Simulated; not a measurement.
# Zn2F4, Hartree-Fock: a self-consistent calculation at fixed positions

Program: an electronic-structure code (development build), plane waves with its own PAW datasets. The cell matches entry 2103615 of the Crystallography Open Database, at 1.027 times its volume per atom.

## Input

Lengths are in Å, energies in eV and positions fractional. Keys for the starting density, mixing and convergence are left out.

```yaml
crystal:
  lattice:
    - [4.745502, 0.0, 0.0]
    - [0.0, 4.745502, 0.0]
    - [0.0, 0.0, 3.161382]
  atoms:
    - { symbol: Zn, position: [0.0, 0.0, 0.0] }
    - { symbol: Zn, position: [0.5, 0.5, 0.5] }
    - { symbol: F, position: [0.3035, 0.3035, 0.0] }
    - { symbol: F, position: [0.1965, 0.8035, 0.5] }
    - { symbol: F, position: [0.6965, 0.6965, 0.0] }
    - { symbol: F, position: [0.8035, 0.1965, 0.5] }
kpoints:
  mp_grid: { grid: [2, 2, 4], shift: [0, 0, 0] }
magnetization:
  spin_polarized: false
scf:
  occupations: { method: fermi_dirac }
hamiltonian:
  pseudopotentials: { kind: paw }
  xc: hf
basis:
  ecutwfc: 420
```

## Result

The hybrid ran on the mesh above. Its free energy and density were then corrected to a 4×4×6 mesh, by adding the change that a PBE run showed between the two meshes.

- Free energy: -9765.3070 eV per cell, -1627.5512 eV per atom (its zero depends on the PAW datasets)
- Valence electrons: 52
- k-points at the start of the run: 9
- Spin: not polarised

Electrons near each atom are the smooth valence density's integral over a sphere (radii in Å: Zn 1.40, F 0.96). The spheres may overlap, only waves up to 11 Å⁻¹ are summed, and the values aren't ionic charges.

| Atom | Electrons |
|---|---|
| Zn 1 | 11.32 |
| Zn 2 | 11.32 |
| F 3 | 6.88 |
| F 4 | 6.88 |
| F 5 | 6.88 |
| F 6 | 6.88 |

Long-wave Fourier components of the smooth valence density, as its integral over the cell times exp(-iG·r), in electrons:

| h k l | d, Å | Re | Im |
|---|---|---|---|
| 1 1 0 | 3.356 | 20.1 | 0.00 |
| 1 -1 0 | 3.356 | 20.1 | 0.00 |
| 0 1 1 | 2.631 | 8.92 | 0.00 |
| 0 1 -1 | 2.631 | 8.92 | 0.00 |
| 1 0 1 | 2.631 | 8.92 | 0.00 |
| 1 0 -1 | 2.631 | 8.92 | 0.00 |
| 0 2 0 | 2.373 | -0.05 | 0.00 |
| 2 0 0 | 2.373 | -0.05 | 0.00 |
| 1 1 1 | 2.301 | -16.7 | 0.00 |
| 1 1 -1 | 2.301 | -16.7 | 0.00 |
| 1 -1 1 | 2.301 | 16.7 | 0.00 |
| 1 -1 -1 | 2.301 | 16.7 | 0.00 |
| 1 2 0 | 2.122 | 10.2 | 0.00 |
| 1 -2 0 | 2.122 | -10.2 | 0.00 |

This state isn't known to be the ground state.
